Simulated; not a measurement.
# S4Mo4Sb2BaPt2Mn2, r2SCAN: a self-consistent calculation at fixed positions

Program: an electronic-structure code (development build), plane waves with its own PAW datasets. The cell is a stack of two films. It was generated, and needn't be a real material.

## Input

Lengths are in Å, energies in eV and positions fractional. Keys for the starting density, mixing and convergence are left out.

```yaml
crystal:
  lattice:
    - [8.105059, 0.175348, 0.055991]
    - [0.482751, -3.469145, -0.011949]
    - [0.072763, 0.048061, 10.551705]
  atoms:
    - { symbol: S, position: [0.057131, 0.985881, 0.05217] }
    - { symbol: S, position: [0.997746, 0.483604, 0.326868] }
    - { symbol: Mo, position: [0.466201, 0.96652, 0.288864] }
    - { symbol: Mo, position: [0.571378, 0.469855, 0.092425] }
    - { symbol: Sb, position: [0.260907, 0.959951, 0.493916] }
    - { symbol: Sb, position: [0.598006, 0.474893, 0.497337] }
    - { symbol: S, position: [0.713602, 0.006522, 0.215392] }
    - { symbol: S, position: [0.324746, 0.491049, 0.165752] }
    - { symbol: Mo, position: [0.845471, 0.997496, 0.425926] }
    - { symbol: Mo, position: [0.020855, 0.495482, 0.562951] }
    - { symbol: Ba, position: [0.012471, 0.173509, 0.813353] }
    - { symbol: Pt, position: [0.355275, 0.491385, 0.945544] }
    - { symbol: Pt, position: [0.661158, 0.826209, 0.702199] }
    - { symbol: Mn, position: [0.453814, 0.44503, 0.743762] }
    - { symbol: Mn, position: [0.545047, 0.908643, 0.910422] }
kpoints:
  mp_grid: { grid: [3, 5, 2], shift: [0.5, 0.5, 0.0] }
magnetization:
  spin_polarized: false
scf:
  occupations: { method: fermi_dirac }
  lower_state_search: "off"
hamiltonian:
  pseudopotentials: { kind: paw }
  xc: r2scan
basis:
  ecutwfc: 500
```

## Result

- Free energy: -75331.2349 eV per cell, -5022.0823 eV per atom (its zero depends on the PAW datasets)
- Energy extrapolated to zero smearing: -75330.9912 eV per cell
- Valence electrons: 186
- k-points at the start of the run: 16
- Spin: not polarised

Electrons near each atom are the smooth valence density's integral over a sphere (radii in Å: S 1.32, Mo 1.40, Sb 1.40, Ba 1.40, Pt 1.40, Mn 1.40). The spheres may overlap, only waves up to 11 Å⁻¹ are summed, and the values aren't ionic charges.

| Atom | Electrons |
|---|---|
| S 1 | 5.17 |
| S 2 | 5.47 |
| Mo 3 | 12.94 |
| Mo 4 | 13.25 |
| Sb 5 | 13.20 |
| Sb 6 | 13.35 |
| S 7 | 5.80 |
| S 8 | 5.83 |
| Mo 9 | 12.91 |
| Mo 10 | 12.76 |
| Ba 11 | 7.52 |
| Pt 12 | 17.52 |
| Pt 13 | 17.19 |
| Mn 14 | 14.83 |
| Mn 15 | 15.10 |

Long-wave Fourier components of the smooth valence density, as its integral over the cell times exp(-iG·r), in electrons:

| h k l | d, Å | Re | Im |
|---|---|---|---|
| 0 0 1 | 10.551 | -11.5 | 13.9 |
| 1 0 0 | 8.051 | -47.2 | 4.79 |
| 1 0 1 | 6.447 | -26.3 | -20.9 |
| 1 0 -1 | 6.355 | -24.6 | -4.29 |
| 0 0 2 | 5.275 | 15.6 | 8.85 |
| 1 0 2 | 4.443 | 17.1 | -16.4 |
| 1 0 -2 | 4.383 | 4.59 | -9.61 |
| 2 0 0 | 4.026 | 31.4 | -6.63 |
| 2 0 1 | 3.780 | 21.6 | 11.6 |
| 2 0 -1 | 3.743 | 3.03 | -3.63 |
| 0 0 3 | 3.517 | -8.65 | -2.73 |
| 0 1 0 | 3.479 | -5.77 | 9.38 |
| 1 1 0 | 3.338 | 2.49 | 1.54 |
| 0 1 -1 | 3.312 | -3.35 | 9.73 |

This state isn't known to be the ground state.
